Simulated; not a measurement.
# Pd8Cl4N4, a composed functional: a self-consistent calculation at fixed positions

Program: an electronic-structure code (development build), plane waves with its own PAW datasets. The cell is a known structure type with other elements put in, then strained and with its atoms displaced. It was generated, and needn't be a real material.

## Input

Lengths are in Å, energies in eV and positions fractional. Keys for the starting density, mixing and convergence are left out.

```yaml
crystal:
  lattice:
    - [6.256313, 0.065677, 0.021428]
    - [0.079129, 7.491456, 0.048404]
    - [0.02074, 0.038885, 6.04679]
  atoms:
    - { symbol: Pd, position: [0.407618, 0.302553, 0.667345] }
    - { symbol: Pd, position: [0.614732, 0.679207, 0.194252] }
    - { symbol: Pd, position: [0.146394, 0.812378, 0.240243] }
    - { symbol: Pd, position: [0.889097, 0.213987, 0.670804] }
    - { symbol: Pd, position: [0.053624, 0.422095, 0.329693] }
    - { symbol: Pd, position: [0.964472, 0.593776, 0.821417] }
    - { symbol: Pd, position: [0.481997, 0.949902, 0.79871] }
    - { symbol: Pd, position: [0.510763, 0.039542, 0.348579] }
    - { symbol: Cl, position: [0.542062, 0.655739, 0.605851] }
    - { symbol: Cl, position: [0.39946, 0.405422, 0.137543] }
    - { symbol: Cl, position: [0.877604, 0.120638, 0.131507] }
    - { symbol: Cl, position: [0.08625, 0.883267, 0.62586] }
    - { symbol: "N", position: [0.054591, 0.386813, 0.67641] }
    - { symbol: "N", position: [0.911071, 0.624632, 0.099607] }
    - { symbol: "N", position: [0.418632, 0.873577, 0.106013] }
    - { symbol: "N", position: [0.617552, 0.112007, 0.612287] }
kpoints:
  mp_grid: { grid: [3, 3, 3], shift: [0.5, 0.5, 0.5] }
magnetization:
  spin_polarized: false
scf:
  occupations: { method: fermi_dirac }
  lower_state_search: "off"
hamiltonian:
  pseudopotentials: { kind: paw }
  xc: { exchange: r2scan, correlation: pbe }
basis:
  ecutwfc: 500
```

## Result

- Free energy: -61749.3440 eV per cell, -3859.3340 eV per atom (its zero depends on the PAW datasets)
- Energy extrapolated to zero smearing: -61749.2025 eV per cell
- Valence electrons: 192
- k-points at the start of the run: 14
- Spin: not polarised

Electrons near each atom are the smooth valence density's integral over a sphere (radii in Å: Pd 1.40, Cl 1.28, N 1.02). The spheres may overlap, only waves up to 11 Å⁻¹ are summed, and the values aren't ionic charges.

| Atom | Electrons |
|---|---|
| Pd 1 | 17.24 |
| Pd 2 | 17.44 |
| Pd 3 | 17.28 |
| Pd 4 | 17.99 |
| Pd 5 | 17.18 |
| Pd 6 | 17.88 |
| Pd 7 | 17.59 |
| Pd 8 | 17.59 |
| Cl 9 | 6.25 |
| Cl 10 | 6.25 |
| Cl 11 | 6.18 |
| Cl 12 | 6.28 |
| N 13 | 5.24 |
| N 14 | 5.01 |
| N 15 | 4.97 |
| N 16 | 5.25 |

Long-wave Fourier components of the smooth valence density, as its integral over the cell times exp(-iG·r), in electrons:

| h k l | d, Å | Re | Im |
|---|---|---|---|
| 0 1 0 | 7.490 | 1.46 | 2.99 |
| 1 0 0 | 6.255 | -5.04 | -2.39 |
| 0 0 1 | 6.046 | -13.4 | -0.03 |
| 1 1 0 | 4.851 | -33.5 | -2.96 |
| 1 -1 0 | 4.752 | -38.5 | 2.45 |
| 0 1 1 | 4.734 | 21.9 | 29.3 |
| 0 1 -1 | 4.676 | -33.7 | 25.5 |
| 1 0 1 | 4.362 | -5.25 | 6.08 |
| 1 0 -1 | 4.333 | 9.95 | 3.16 |
| 1 1 1 | 3.809 | -9.21 | -11.9 |
| 1 1 -1 | 3.759 | 6.76 | -1.71 |
| 0 2 0 | 3.745 | -3.51 | 1.74 |
| 1 -1 -1 | 3.742 | 2.08 | -2.24 |
| 1 -1 1 | 3.731 | 8.22 | -12.1 |

This state isn't known to be the ground state.
